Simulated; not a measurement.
# InNd3, a composed functional: a self-consistent calculation at fixed positions

Program: an electronic-structure code (development build), plane waves with its own PAW datasets. The cell matches entry 1538085 of the Crystallography Open Database, at 0.972 times its volume per atom.

## Input

Lengths are in Å, energies in eV and positions fractional. Keys for the starting density, mixing and convergence are left out.

```yaml
crystal:
  lattice:
    - [4.89256018, 0.0, 0.0]
    - [0.0, 4.89256018, 0.0]
    - [0.0, 0.0, 4.89256018]
  atoms:
    - { symbol: In, position: [0.0, 0.0, 0.0] }
    - { symbol: Nd, position: [0.0, 0.5, 0.5], spin: 3.0 }
    - { symbol: Nd, position: [0.5, 0.0, 0.5], spin: 3.0 }
    - { symbol: Nd, position: [0.5, 0.5, 0.0], spin: 3.0 }
kpoints:
  mp_grid: { grid: [4, 4, 4], shift: [0, 0, 0] }
magnetization:
  spin_polarized: true
scf:
  occupations: { method: gaussian, width: 0.0203 }
hamiltonian:
  pseudopotentials: { kind: paw }
  xc:
    exchange: pbe
    correlation: pbe
    exx: { coeff: 0.177, omega: 0.314 }
basis:
  ecutwfc: 420
```

## Result

- Free energy: -27600.6023 eV per cell, -6900.1506 eV per atom (its zero depends on the PAW datasets)
- Energy extrapolated to zero smearing: -27600.6021 eV per cell
- Valence electrons: 55
- k-points at the start of the run: 10
- Spin: collinear
- Total spin moment of the cell: about 11.1 μB

Electrons near each atom are the smooth valence density's integral over a sphere (radii in Å: In 1.40, Nd 1.40). The spheres may overlap, only waves up to 11 Å⁻¹ are summed, and the values aren't ionic charges. The spin moments are the program's own, from other spheres that don't overlap.

| Atom | Electrons | Spin moment, μB |
|---|---|---|
| In 1 | 11.55 | -0.07 |
| Nd 2 | 11.57 | 3.46 |
| Nd 3 | 11.57 | 3.46 |
| Nd 4 | 11.57 | 3.46 |

Long-wave Fourier components of the smooth valence density, as its integral over the cell times exp(-iG·r), in electrons:

| h k l | d, Å | Re | Im |
|---|---|---|---|
| 0 0 1 | 4.893 | 0.30 | 0.00 |
| 0 1 0 | 4.893 | 0.30 | 0.00 |
| 1 0 0 | 4.893 | 0.30 | 0.00 |
| 0 1 1 | 3.460 | 0.96 | 0.00 |
| 0 1 -1 | 3.460 | 0.96 | 0.00 |
| 1 0 1 | 3.460 | 0.96 | 0.00 |
| 1 0 -1 | 3.460 | 0.96 | 0.00 |
| 1 1 0 | 3.460 | 0.96 | 0.00 |
| 1 -1 0 | 3.460 | 0.96 | 0.00 |
| 1 1 1 | 2.825 | 25.0 | 0.00 |
| 1 1 -1 | 2.825 | 25.0 | 0.00 |
| 1 -1 1 | 2.825 | 25.0 | 0.00 |
| 1 -1 -1 | 2.825 | 25.0 | 0.00 |
| 0 0 2 | 2.446 | 20.5 | 0.00 |

This state isn't known to be the ground state. An open f shell has many self-consistent states, and a run often ends in a higher one.
